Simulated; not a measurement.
# Mn2Br6Cs2, PBE: a self-consistent calculation at fixed positions

Program: an electronic-structure code (development build), plane waves with its own PAW datasets. The cell is strained, with displaced atoms. It was generated, and needn't be a real material.

## Input

Lengths are in Å, energies in eV and positions fractional. Keys for the starting density, mixing and convergence are left out.

```yaml
crystal:
  lattice:
    - [3.81912, 6.575526, 0.029236]
    - [-3.8083, 6.569279, 0.024696]
    - [0.003885, 0.026645, 6.517259]
  atoms:
    - { symbol: Mn, position: [0.979607, 0.024246, 0.996939] }
    - { symbol: Mn, position: [1.2e-05, 0.995132, 0.504423] }
    - { symbol: Br, position: [0.152401, 0.163415, 0.248058] }
    - { symbol: Br, position: [0.852077, 0.301145, 0.74131] }
    - { symbol: Br, position: [0.701817, 0.150712, 0.247251] }
    - { symbol: Br, position: [0.847595, 0.847573, 0.736416] }
    - { symbol: Br, position: [0.144256, 0.703512, 0.249152] }
    - { symbol: Br, position: [0.312722, 0.84931, 0.768566] }
    - { symbol: Cs, position: [0.317819, 0.33528, 0.756072] }
    - { symbol: Cs, position: [0.67707, 0.66617, 0.233255] }
kpoints:
  mp_grid: { grid: [3, 3, 3], shift: [0.0, 0.5, 0.0] }
magnetization:
  spin_polarized: false
scf:
  occupations: { method: fermi_dirac }
  lower_state_search: "off"
hamiltonian:
  pseudopotentials: { kind: paw }
  xc: pbe
basis:
  ecutwfc: 420
```

## Result

- Free energy: -35846.2695 eV per cell, -3584.6270 eV per atom (its zero depends on the PAW datasets)
- Energy extrapolated to zero smearing: -35846.0754 eV per cell
- Valence electrons: 90
- k-points at the start of the run: 14
- Spin: not polarised

Electrons near each atom are the smooth valence density's integral over a sphere (radii in Å: Mn 1.40, Br 1.40, Cs 1.40). The spheres may overlap, only waves up to 11 Å⁻¹ are summed, and the values aren't ionic charges.

| Atom | Electrons |
|---|---|
| Mn 1 | 14.28 |
| Mn 2 | 14.26 |
| Br 3 | 6.08 |
| Br 4 | 6.13 |
| Br 5 | 6.12 |
| Br 6 | 6.11 |
| Br 7 | 6.09 |
| Br 8 | 6.07 |
| Cs 9 | 6.68 |
| Cs 10 | 6.68 |

Long-wave Fourier components of the smooth valence density, as the integral over the cell of the density times exp(-iG·r), in electrons:

| h k l | d, Å | Re | Im |
|---|---|---|---|
| 1 0 0 | 6.602 | 31.3 | 1.87 |
| 0 1 0 | 6.593 | 30.0 | -1.77 |
| 1 1 0 | 6.572 | 28.6 | -0.20 |
| 0 0 1 | 6.517 | 1.05 | 0.60 |
| 1 0 1 | 4.650 | 2.14 | 1.06 |
| 1 1 1 | 4.647 | -2.08 | -1.23 |
| 0 1 1 | 4.642 | 2.32 | -1.04 |
| 0 1 -1 | 4.628 | -2.86 | -2.39 |
| 1 0 -1 | 4.626 | -4.20 | 0.67 |
| 1 1 -1 | 4.609 | 1.87 | -2.02 |
| 1 -1 0 | 3.814 | 24.2 | 3.54 |
| 2 1 0 | 3.802 | 24.2 | 2.91 |
| 1 2 0 | 3.797 | 24.2 | -0.96 |
| 2 0 0 | 3.301 | 7.83 | 3.11 |

This state isn't known to be the ground state. Spin polarisation was switched off, and a magnetic state may lie much lower.
